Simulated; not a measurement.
# O6W2, a composed functional: a self-consistent calculation at fixed positions

Program: an electronic-structure code (development build), plane waves with its own PAW datasets. The cell is strained, with displaced atoms. It was generated, and needn't be a real material.

## Input

Lengths are in Å, energies in eV and positions fractional. Keys for the starting density, mixing and convergence are left out.

```yaml
crystal:
  lattice:
    - [5.53129063, 0.08320198, -0.00855101]
    - [0.08320198, 5.68735966, -0.1108635]
    - [-0.0057617, -0.07470022, 3.7021672]
  atoms:
    - { symbol: O, position: [0.24875275, 0.24791003, 0.46421103] }
    - { symbol: O, position: [0.74014468, 0.76155423, 0.52007176] }
    - { symbol: W, position: [0.25486112, 0.26163034, 0.94378219] }
    - { symbol: W, position: [0.75799835, 0.74794035, 0.08213219] }
    - { symbol: O, position: [0.99556252, 0.00957423, 0.99631999] }
    - { symbol: O, position: [0.49060428, 0.99638347, 0.99150752] }
    - { symbol: O, position: [0.50051164, 0.51605504, 0.01148697] }
    - { symbol: O, position: [0.98837927, 0.50416917, 0.99912611] }
kpoints:
  mp_grid: { grid: [2, 2, 4], shift: [0, 0, 0] }
magnetization:
  spin_polarized: false
scf:
  occupations: { method: methfessel_paxton, width: 0.2477 }
hamiltonian:
  pseudopotentials: { kind: paw }
  xc:
    exchange: pbe
    correlation: pbe
    exx: { coeff: 0.209, omega: 0.22 }
total_charge: -2
basis:
  ecutwfc: 420
```

## Result

The hybrid ran on the mesh above. Its free energy and density were then corrected to a 3×3×5 mesh, by adding the change that a PBE run showed between the two meshes.

- Free energy: -24158.7380 eV per cell, -3019.8423 eV per atom (its zero depends on the PAW datasets)
- Valence electrons: 66
- k-points at the start of the run: 12
- Spin: not polarised

Electrons near each atom are the smooth valence density's integral over a sphere (radii in Å: O 0.95, W 1.40). The spheres may overlap, only waves up to 11 Å⁻¹ are summed, and the values aren't ionic charges.

| Atom | Electrons |
|---|---|
| O 1 | 5.98 |
| O 2 | 6.12 |
| W 3 | 13.48 |
| W 4 | 14.03 |
| O 5 | 5.76 |
| O 6 | 5.80 |
| O 7 | 5.80 |
| O 8 | 5.87 |

Long-wave Fourier components of the smooth valence density, as its integral over the cell times exp(-iG·r), in electrons:

| h k l | d, Å | Re | Im |
|---|---|---|---|
| 0 1 0 | 5.682 | -0.37 | 0.46 |
| 1 0 0 | 5.529 | -0.12 | 0.17 |
| 1 1 0 | 4.023 | -28.7 | -0.13 |
| 1 -1 0 | 3.905 | 28.3 | 0.73 |
| 0 0 1 | 3.700 | 26.2 | -1.75 |
| 0 1 -1 | 3.158 | -5.73 | -0.68 |
| 1 0 -1 | 3.078 | -4.26 | -0.25 |
| 1 0 1 | 3.072 | 4.98 | -0.42 |
| 0 1 1 | 3.046 | 3.66 | 0.45 |
| 0 2 0 | 2.841 | -4.63 | -0.12 |
| 2 0 0 | 2.765 | -4.42 | 1.83 |
| 1 1 -1 | 2.764 | -3.13 | -1.20 |
| 1 -1 1 | 2.721 | 2.81 | -2.30 |
| 1 1 1 | 2.684 | -3.21 | 0.70 |

This state isn't known to be the ground state.
